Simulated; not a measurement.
# ZnOsZr2F11, a composed functional: a self-consistent calculation at fixed positions

Program: an electronic-structure code (development build), plane waves with its own PAW datasets. The cell is a known structure type with other elements put in, at an estimated volume. It was generated, and needn't be a real material.

## Input

Lengths are in Å, energies in eV and positions fractional. Keys for the starting density, mixing and convergence are left out.

```yaml
crystal:
  lattice:
    - [4.505718, 3.346622, 0.0]
    - [4.505718, -3.346622, 0.0]
    - [3.405436, 0.0, -6.91467]
  atoms:
    - { symbol: Zn, position: [0.0, 0.0, 0.0] }
    - { symbol: Os, position: [0.0, 0.0, 0.5] }
    - { symbol: Zr, position: [0.50364, 0.50364, 0.76538] }
    - { symbol: Zr, position: [0.49636, 0.49636, 0.23462] }
    - { symbol: F, position: [0.5, 0.5, 0.5] }
    - { symbol: F, position: [0.3301, 0.6699, 0.0] }
    - { symbol: F, position: [0.6699, 0.3301, 0.0] }
    - { symbol: F, position: [0.2504, 0.2504, 0.3503] }
    - { symbol: F, position: [0.7496, 0.7496, 0.6497] }
    - { symbol: F, position: [0.2665, 0.2665, 0.8906] }
    - { symbol: F, position: [0.7335, 0.7335, 0.1094] }
    - { symbol: F, position: [0.2219, 0.8067, 0.6905] }
    - { symbol: F, position: [0.1933, 0.7781, 0.3095] }
    - { symbol: F, position: [0.7781, 0.1933, 0.3095] }
    - { symbol: F, position: [0.8067, 0.2219, 0.6905] }
kpoints:
  mp_grid: { grid: [4, 4, 3], shift: [0.0, 0.0, 0.0] }
magnetization:
  spin_polarized: false
scf:
  occupations: { method: gaussian, width: 0.1834 }
  lower_state_search: "off"
hamiltonian:
  pseudopotentials: { kind: paw }
  xc: { exchange: slater, correlation: vwn5 }
basis:
  ecutwfc: 420
```

## Result

- Free energy: -31262.8406 eV per cell, -2084.1894 eV per atom (its zero depends on the PAW datasets)
- Energy extrapolated to zero smearing: -31262.8071 eV per cell
- Valence electrons: 129
- k-points at the start of the run: 17
- Spin: not polarised

Electrons near each atom are the smooth valence density's integral over a sphere (radii in Å: Zn 1.40, Os 1.40, Zr 1.40, F 0.96). The spheres may overlap, only waves up to 11 Å⁻¹ are summed, and the values aren't ionic charges.

| Atom | Electrons |
|---|---|
| Zn 1 | 11.01 |
| Os 2 | 15.00 |
| Zr 3 | 10.66 |
| Zr 4 | 10.66 |
| F 5 | 6.76 |
| F 6 | 6.75 |
| F 7 | 6.75 |
| F 8 | 6.75 |
| F 9 | 6.75 |
| F 10 | 6.74 |
| F 11 | 6.74 |
| F 12 | 6.74 |
| F 13 | 6.74 |
| F 14 | 6.74 |
| F 15 | 6.74 |

Long-wave Fourier components of the smooth valence density, as its integral over the cell times exp(-iG·r), in electrons:

| h k l | d, Å | Re | Im |
|---|---|---|---|
| 0 0 1 | 6.915 | -1.82 | 0.00 |
| 0 1 0 | 5.155 | -1.72 | 0.00 |
| 1 0 0 | 5.155 | -1.72 | 0.00 |
| 0 1 1 | 4.838 | -9.27 | 0.00 |
| 1 0 1 | 4.838 | -9.27 | 0.00 |
| 1 1 1 | 4.450 | -2.17 | 0.00 |
| 1 1 0 | 4.042 | 54.3 | 0.00 |
| 0 1 -1 | 3.667 | -3.94 | 0.00 |
| 1 0 -1 | 3.667 | -3.94 | 0.00 |
| 1 1 2 | 3.500 | 3.02 | 0.00 |
| 0 0 2 | 3.457 | 5.26 | 0.00 |
| 1 -1 0 | 3.347 | 34.6 | 0.00 |
| 0 1 2 | 3.340 | 37.3 | 0.00 |
| 1 0 2 | 3.340 | 37.3 | 0.00 |

This state isn't known to be the ground state.
